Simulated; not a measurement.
# Ca4O4, a composed functional: a self-consistent calculation at fixed positions

Program: an electronic-structure code (development build), plane waves with its own PAW datasets. The cell is strained, with displaced atoms. It was generated, and needn't be a real material.

## Input

Lengths are in Å, energies in eV and positions fractional. Keys for the starting density, mixing and convergence are left out.

```yaml
crystal:
  lattice:
    - [-2.44679, 0.002334, 2.403561]
    - [2.325124, -4.790818, 2.277227]
    - [2.379032, 4.849394, 2.340469]
  atoms:
    - { symbol: Ca, position: [0.062138, 0.005618, 0.98529] }
    - { symbol: Ca, position: [0.042645, 0.529849, 0.512754] }
    - { symbol: Ca, position: [0.412436, 0.013342, 0.520738] }
    - { symbol: Ca, position: [0.579677, 0.459258, 0.951847] }
    - { symbol: O, position: [0.98884, 0.21555, 0.74303] }
    - { symbol: O, position: [0.982352, 0.713376, 0.203675] }
    - { symbol: O, position: [0.597293, 0.178782, 0.266965] }
    - { symbol: O, position: [0.476405, 0.7637, 0.72558] }
kpoints:
  mp_grid: { grid: [5, 4, 4], shift: [0.5, 0.5, 0.0] }
magnetization:
  spin_polarized: false
scf:
  occupations: { method: fermi_dirac }
  lower_state_search: "off"
hamiltonian:
  pseudopotentials: { kind: paw }
  xc: { exchange: r2scan, correlation: pbesol }
basis:
  ecutwfc: 500
```

## Result

- Free energy: -9592.7759 eV per cell, -1199.0970 eV per atom (its zero depends on the PAW datasets)
- Energy extrapolated to zero smearing: -9592.7759 eV per cell
- Valence electrons: 64
- k-points at the start of the run: 40
- Spin: not polarised

Electrons near each atom are the smooth valence density's integral over a sphere (radii in Å: Ca 1.40, O 0.95). The spheres may overlap, only waves up to 11 Å⁻¹ are summed, and the values aren't ionic charges.

| Atom | Electrons |
|---|---|
| Ca 1 | 8.78 |
| Ca 2 | 8.70 |
| Ca 3 | 8.98 |
| Ca 4 | 8.82 |
| O 5 | 5.85 |
| O 6 | 5.68 |
| O 7 | 5.70 |
| O 8 | 5.80 |

Long-wave Fourier components of the smooth valence density, as its integral over the cell times exp(-iG·r), in electrons:

| h k l | d, Å | Re | Im |
|---|---|---|---|
| 0 0 1 | 5.485 | -0.38 | 4.86 |
| 0 1 0 | 5.396 | 3.35 | -0.92 |
| 0 1 -1 | 4.819 | -1.05 | -0.76 |
| 1 0 0 | 3.429 | 1.89 | -1.27 |
| 0 1 1 | 3.295 | 0.29 | -1.40 |
| 1 0 -1 | 2.926 | -1.32 | 6.42 |
| 1 -1 0 | 2.915 | -5.73 | -6.32 |
| 0 1 -2 | 2.908 | -6.63 | 1.48 |
| 1 0 1 | 2.889 | 5.41 | 3.00 |
| 1 1 0 | 2.874 | 1.30 | -3.88 |
| 0 2 -1 | 2.868 | 4.36 | 3.65 |
| 1 -1 1 | 2.796 | 5.30 | 0.12 |
| 1 1 -1 | 2.792 | 1.07 | -5.00 |
| 0 0 2 | 2.743 | 3.35 | -1.40 |

This state isn't known to be the ground state.
